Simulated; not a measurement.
# CuO2Cr, a composed functional: a self-consistent calculation at fixed positions

Program: an electronic-structure code (development build), plane waves with its own PAW datasets. The cell matches entry 8104066 of the Crystallography Open Database, at 0.973 times its volume per atom.

## Input

Lengths are in Å, energies in eV and positions fractional. Keys for the starting density, mixing and convergence are left out.

```yaml
crystal:
  lattice:
    - [2.946288, 0.0, 0.0]
    - [-1.473144, 2.55156, 0.0]
    - [0.0, -1.701037, 5.648026]
  atoms:
    - { symbol: Cu, position: [0.0, 0.0, 0.0], spin: 1.0 }
    - { symbol: O, position: [0.10792, 0.21584, 0.32376] }
    - { symbol: O, position: [0.89208, 0.78416, 0.67624] }
    - { symbol: Cr, position: [0.5, 0.0, 0.5], spin: -3.0 }
kpoints:
  mp_grid: { grid: [4, 5, 2], shift: [0, 0, 0] }
magnetization:
  spin_polarized: true
scf:
  occupations: { method: fermi_dirac, width: 0.0479 }
hamiltonian:
  pseudopotentials: { kind: paw }
  xc:
    exchange: pbe
    correlation: pbe
    exx: [{ coeff: 0.224, omega: 0.783 }, { coeff: 0.106 }]
basis:
  ecutwfc: 420
```

## Result

The hybrid ran on the mesh above. Its free energy and density were then corrected to a 7×7×3 mesh, by adding the change that a PBE run showed between the two meshes.

- Free energy: -11137.1977 eV per cell, -2784.2994 eV per atom (its zero depends on the PAW datasets)
- Valence electrons: 45
- Spin: collinear
- Total spin moment of the cell: about -3.0 μB

Electrons near each atom are the smooth valence density's integral over a sphere (radii in Å: Cu 1.40, O 0.95, Cr 1.40). The spheres may overlap, only waves up to 11 Å⁻¹ are summed, and the values aren't ionic charges. The spin moments are the program's own, from other spheres that don't overlap.

| Atom | Electrons | Spin moment, μB |
|---|---|---|
| Cu 1 | 19.08 | -0.01 |
| O 2 | 5.83 | -0.01 |
| O 3 | 5.83 | -0.01 |
| Cr 4 | 14.25 | -2.44 |

Long-wave Fourier components of the smooth valence density, as its integral over the cell times exp(-iG·r), in electrons:

| h k l | d, Å | Re | Im |
|---|---|---|---|
| 0 0 1 | 5.648 | 0.30 | 0.00 |
| 0 0 2 | 2.824 | 18.0 | 0.00 |
| 0 1 -1 | 2.523 | 11.3 | 0.00 |
| 1 0 0 | 2.523 | 11.3 | 0.00 |
| 1 -1 0 | 2.523 | 11.3 | 0.00 |
| 0 1 0 | 2.443 | 22.7 | 0.00 |
| 1 0 -1 | 2.443 | 22.7 | 0.00 |
| 1 -1 1 | 2.443 | 22.7 | 0.00 |
| 0 1 -2 | 2.186 | 13.3 | 0.00 |
| 1 0 1 | 2.186 | 13.3 | 0.00 |
| 1 -1 -1 | 2.186 | 13.3 | 0.00 |
| 0 1 1 | 2.038 | -1.18 | 0.00 |
| 1 0 -2 | 2.038 | -1.18 | 0.00 |
| 1 -1 2 | 2.038 | -1.18 | 0.00 |

This state isn't known to be the ground state.
